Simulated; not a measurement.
# TmRh2Ge2, PBE: a self-consistent calculation at fixed positions

Program: an electronic-structure code (development build), plane waves with its own PAW datasets. The cell is a slab in vacuum. It was generated, and needn't be a real material.

## Input

Lengths are in Å, energies in eV and positions fractional. Keys for the starting density, mixing and convergence are left out.

```yaml
crystal:
  lattice:
    - [5.853315, 0.0, 0.0]
    - [1.423783, 3.822198, 0.0]
    - [0.0, 0.0, 15.249174]
  atoms:
    - { symbol: Tm, position: [0.258676, 0.841892, 0.209969] }
    - { symbol: Rh, position: [0.512876, 0.668173, 0.030565] }
    - { symbol: Rh, position: [0.640169, 0.2114, 0.151476] }
    - { symbol: Ge, position: [0.316892, 0.308706, 0.047756] }
    - { symbol: Ge, position: [0.869872, 0.553883, 0.130543] }
kpoints:
  mp_grid: { grid: [4, 5, 1], shift: [0.0, 0.0, 0.0] }
magnetization:
  spin_polarized: false
scf:
  occupations: { method: fermi_dirac }
  lower_state_search: "off"
hamiltonian:
  pseudopotentials: { kind: paw }
  xc: pbe
basis:
  ecutwfc: 420
```

## Result

- Free energy: -34306.3636 eV per cell, -6861.2727 eV per atom (its zero depends on the PAW datasets)
- Energy extrapolated to zero smearing: -34306.1344 eV per cell
- Valence electrons: 85
- k-points at the start of the run: 11
- Spin: not polarised

Electrons near each atom are the smooth valence density's integral over a sphere (radii in Å: Tm 1.40, Rh 1.40, Ge 1.40). The spheres may overlap, only waves up to 11 Å⁻¹ are summed, and the values aren't ionic charges.

| Atom | Electrons |
|---|---|
| Tm 1 | 20.84 |
| Rh 2 | 16.47 |
| Rh 3 | 16.46 |
| Ge 4 | 13.38 |
| Ge 5 | 13.16 |

Long-wave Fourier components of the smooth valence density, as its integral over the cell times exp(-iG·r), in electrons:

| h k l | d, Å | Re | Im |
|---|---|---|---|
| 0 0 1 | 15.249 | 54.2 | -52.7 |
| 0 0 2 | 7.625 | 0.64 | -51.5 |
| 1 0 0 | 5.485 | -21.7 | -9.52 |
| 1 0 1 | 5.161 | -25.1 | 4.80 |
| 1 0 -1 | 5.161 | -12.3 | -8.64 |
| 0 0 3 | 5.083 | -17.3 | -14.6 |
| 1 0 2 | 4.453 | -9.62 | 13.2 |
| 1 0 -2 | 4.453 | -16.9 | -4.05 |
| 1 1 0 | 3.824 | 9.97 | -8.98 |
| 0 1 0 | 3.822 | -7.74 | 6.93 |
| 0 0 4 | 3.812 | 1.76 | 5.47 |
| 1 0 3 | 3.728 | 2.67 | -1.20 |
| 1 0 -3 | 3.728 | -23.8 | -15.7 |
| 1 1 1 | 3.709 | -6.01 | -15.5 |

This state isn't known to be the ground state.
